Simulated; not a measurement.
# W4Zr2, r2SCAN: a self-consistent calculation at fixed positions

Program: an electronic-structure code (development build), plane waves with its own PAW datasets. The cell matches entry 1539740 of the Crystallography Open Database, at 1.026 times its volume per atom.

## Input

Lengths are in Å, energies in eV and positions fractional. Keys for the starting density, mixing and convergence are left out.

```yaml
crystal:
  lattice:
    - [0.0, 3.84021881, 3.84021881]
    - [3.84021881, 0.0, 3.84021881]
    - [3.84021881, 3.84021881, 0.0]
  atoms:
    - { symbol: W, position: [0.625, 0.625, 0.625] }
    - { symbol: W, position: [0.125, 0.625, 0.625] }
    - { symbol: W, position: [0.625, 0.625, 0.125] }
    - { symbol: W, position: [0.625, 0.125, 0.625] }
    - { symbol: Zr, position: [0.0, 0.0, 0.0] }
    - { symbol: Zr, position: [0.25, 0.25, 0.25] }
kpoints:
  mp_grid: { grid: [4, 4, 4], shift: [0.0, 0.0, 0.0] }
magnetization:
  spin_polarized: false
scf:
  occupations: { method: fermi_dirac }
  lower_state_search: "off"
hamiltonian:
  pseudopotentials: { kind: paw }
  xc: r2scan
basis:
  ecutwfc: 500
```

## Result

- Free energy: -49980.1673 eV per cell, -8330.0279 eV per atom (its zero depends on the PAW datasets)
- Energy extrapolated to zero smearing: -49980.1439 eV per cell
- Valence electrons: 80
- k-points at the start of the run: 8
- Spin: not polarised

Electrons near each atom are the smooth valence density's integral over a sphere (radii in Å: W 1.40, Zr 1.40). The spheres may overlap, only waves up to 11 Å⁻¹ are summed, and the values aren't ionic charges.

| Atom | Electrons |
|---|---|
| W 1 | 12.59 |
| W 2 | 12.59 |
| W 3 | 12.59 |
| W 4 | 12.59 |
| Zr 5 | 9.92 |
| Zr 6 | 9.92 |

Long-wave Fourier components of the smooth valence density, as its integral over the cell times exp(-iG·r), in electrons:

| h k l | d, Å | Re | Im |
|---|---|---|---|
| 0 0 1 | 4.434 | -6.10 | 6.10 |
| 0 1 0 | 4.434 | -6.10 | 6.10 |
| 1 0 0 | 4.434 | -6.10 | 6.10 |
| 1 1 1 | 4.434 | -6.10 | -6.10 |
| 0 1 -1 | 2.715 | 10.3 | 0.00 |
| 1 0 -1 | 2.715 | 10.3 | 0.00 |
| 1 1 2 | 2.715 | 10.3 | 0.00 |
| 1 2 1 | 2.715 | 10.3 | 0.00 |
| 1 -1 0 | 2.715 | 10.3 | 0.00 |
| 2 1 1 | 2.715 | 10.3 | 0.00 |
| 0 1 2 | 2.316 | 11.2 | 11.2 |
| 0 2 1 | 2.316 | 11.2 | 11.2 |
| 1 0 2 | 2.316 | 11.2 | 11.2 |
| 1 -1 1 | 2.316 | 11.2 | -11.2 |

This state isn't known to be the ground state.
